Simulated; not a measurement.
# Cu4La4Nb2, a composed functional: a self-consistent calculation at fixed positions

Program: an electronic-structure code (development build), plane waves with its own PAW datasets. The cell is a known structure type with other elements put in, at an estimated volume. It was generated, and needn't be a real material.

## Input

Lengths are in Å, energies in eV and positions fractional. Keys for the starting density, mixing and convergence are left out.

```yaml
crystal:
  lattice:
    - [8.021246, 0.0, 0.0]
    - [0.0, 8.021246, 0.0]
    - [0.0, 0.0, 4.013307]
  atoms:
    - { symbol: Cu, position: [0.3805, 0.8805, 0.0] }
    - { symbol: Cu, position: [0.1195, 0.3805, 0.0] }
    - { symbol: Cu, position: [0.6195, 0.1195, 0.0] }
    - { symbol: Cu, position: [0.8805, 0.6195, 0.0] }
    - { symbol: La, position: [0.17368, 0.67368, 0.5] }
    - { symbol: La, position: [0.32632, 0.17368, 0.5] }
    - { symbol: La, position: [0.82632, 0.32632, 0.5] }
    - { symbol: La, position: [0.67368, 0.82632, 0.5] }
    - { symbol: Nb, position: [0.0, 0.0, 0.0] }
    - { symbol: Nb, position: [0.5, 0.5, 0.0] }
kpoints:
  mp_grid: { grid: [3, 3, 5], shift: [0.0, 0.0, 0.5] }
magnetization:
  spin_polarized: false
scf:
  occupations: { method: fermi_dirac }
  lower_state_search: "off"
hamiltonian:
  pseudopotentials: { kind: paw }
  xc: { exchange: { slater: 0.35, b88: 0.65 }, correlation: vwn5 }
basis:
  ecutwfc: 420
```

## Result

- Free energy: -60606.4732 eV per cell, -6060.6473 eV per atom (its zero depends on the PAW datasets)
- Energy extrapolated to zero smearing: -60606.1092 eV per cell
- Valence electrons: 146
- k-points at the start of the run: 9
- Spin: not polarised

Electrons near each atom are the smooth valence density's integral over a sphere (radii in Å: Cu 1.40, La 1.40, Nb 1.40). The spheres may overlap, only waves up to 11 Å⁻¹ are summed, and the values aren't ionic charges.

| Atom | Electrons |
|---|---|
| Cu 1 | 18.47 |
| Cu 2 | 18.47 |
| Cu 3 | 18.47 |
| Cu 4 | 18.47 |
| La 5 | 8.28 |
| La 6 | 8.28 |
| La 7 | 8.28 |
| La 8 | 8.28 |
| Nb 9 | 11.04 |
| Nb 10 | 11.04 |

Long-wave Fourier components of the smooth valence density, as its integral over the cell times exp(-iG·r), in electrons:

| h k l | d, Å | Re | Im |
|---|---|---|---|
| 1 1 0 | 5.672 | -22.9 | 0.00 |
| 1 -1 0 | 5.672 | -22.9 | 0.00 |
| 0 0 1 | 4.013 | 58.8 | 0.00 |
| 0 2 0 | 4.011 | 8.37 | 0.00 |
| 2 0 0 | 4.011 | 8.37 | 0.00 |
| 1 2 0 | 3.587 | 27.5 | 0.00 |
| 1 -2 0 | 3.587 | -27.5 | 0.00 |
| 2 1 0 | 3.587 | -27.5 | 0.00 |
| 2 -1 0 | 3.587 | 27.5 | 0.00 |
| 1 1 1 | 3.276 | -13.8 | 0.00 |
| 1 1 -1 | 3.276 | -13.8 | 0.00 |
| 1 -1 1 | 3.276 | -13.8 | 0.00 |
| 1 -1 -1 | 3.276 | -13.8 | 0.00 |
| 0 2 1 | 2.837 | 24.9 | 0.00 |

This state isn't known to be the ground state.
